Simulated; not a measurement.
# SnTl2Cl6, r2SCAN: a self-consistent calculation at fixed positions

Program: an electronic-structure code (development build), plane waves with its own PAW datasets. The cell is strained, with displaced atoms. It was generated, and needn't be a real material.

## Input

Lengths are in Å, energies in eV and positions fractional. Keys for the starting density, mixing and convergence are left out.

```yaml
crystal:
  lattice:
    - [0.028299, 4.930636, 4.95508]
    - [5.173848, -0.096938, 5.080317]
    - [5.040489, 4.922514, 0.036421]
  atoms:
    - { symbol: Sn, position: [0.003212, 0.996755, 0.027465] }
    - { symbol: Tl, position: [0.267211, 0.247132, 0.23607] }
    - { symbol: Tl, position: [0.767765, 0.742703, 0.738837] }
    - { symbol: Cl, position: [0.759984, 0.255101, 0.231292] }
    - { symbol: Cl, position: [0.223507, 0.748425, 0.250123] }
    - { symbol: Cl, position: [0.221496, 0.786791, 0.773605] }
    - { symbol: Cl, position: [0.764249, 0.230946, 0.778636] }
    - { symbol: Cl, position: [0.21728, 0.244433, 0.782408] }
    - { symbol: Cl, position: [0.774462, 0.745405, 0.262098] }
kpoints:
  mp_grid: { grid: [3, 3, 3], shift: [0.5, 0.0, 0.0] }
magnetization:
  spin_polarized: false
scf:
  occupations: { method: fermi_dirac }
  lower_state_search: "off"
hamiltonian:
  pseudopotentials: { kind: paw }
  xc: r2scan
basis:
  ecutwfc: 500
```

## Result

- Free energy: -35467.3558 eV per cell, -3940.8173 eV per atom (its zero depends on the PAW datasets)
- Energy extrapolated to zero smearing: -35467.3558 eV per cell
- Valence electrons: 82
- k-points at the start of the run: 14
- Spin: not polarised

Electrons near each atom are the smooth valence density's integral over a sphere (radii in Å: Sn 1.40, Tl 1.40, Cl 1.28). The spheres may overlap, only waves up to 11 Å⁻¹ are summed, and the values aren't ionic charges.

| Atom | Electrons |
|---|---|
| Sn 1 | 12.60 |
| Tl 2 | 11.08 |
| Tl 3 | 11.08 |
| Cl 4 | 6.27 |
| Cl 5 | 6.34 |
| Cl 6 | 6.28 |
| Cl 7 | 6.25 |
| Cl 8 | 6.29 |
| Cl 9 | 6.26 |

Long-wave Fourier components of the smooth valence density, as its integral over the cell times exp(-iG·r), in electrons:

| h k l | d, Å | Re | Im |
|---|---|---|---|
| 0 1 0 | 5.935 | 13.2 | 0.09 |
| 1 1 1 | 5.784 | 16.0 | -2.07 |
| 1 0 0 | 5.742 | 16.5 | 0.03 |
| 0 0 1 | 5.731 | 14.8 | -2.11 |
| 0 1 1 | 5.090 | 2.37 | -3.76 |
| 1 1 0 | 4.997 | 2.17 | 1.23 |
| 1 0 1 | 4.974 | 1.98 | -1.70 |
| 1 2 1 | 3.624 | 17.0 | 2.12 |
| 1 -1 0 | 3.594 | 16.8 | -4.11 |
| 0 1 -1 | 3.556 | 16.6 | -2.79 |
| 1 1 2 | 3.522 | 16.3 | -2.17 |
| 1 0 -1 | 3.511 | 16.6 | -2.49 |
| 2 1 1 | 3.495 | 16.9 | -3.68 |
| 0 2 1 | 3.108 | 5.88 | -0.29 |

This state isn't known to be the ground state.
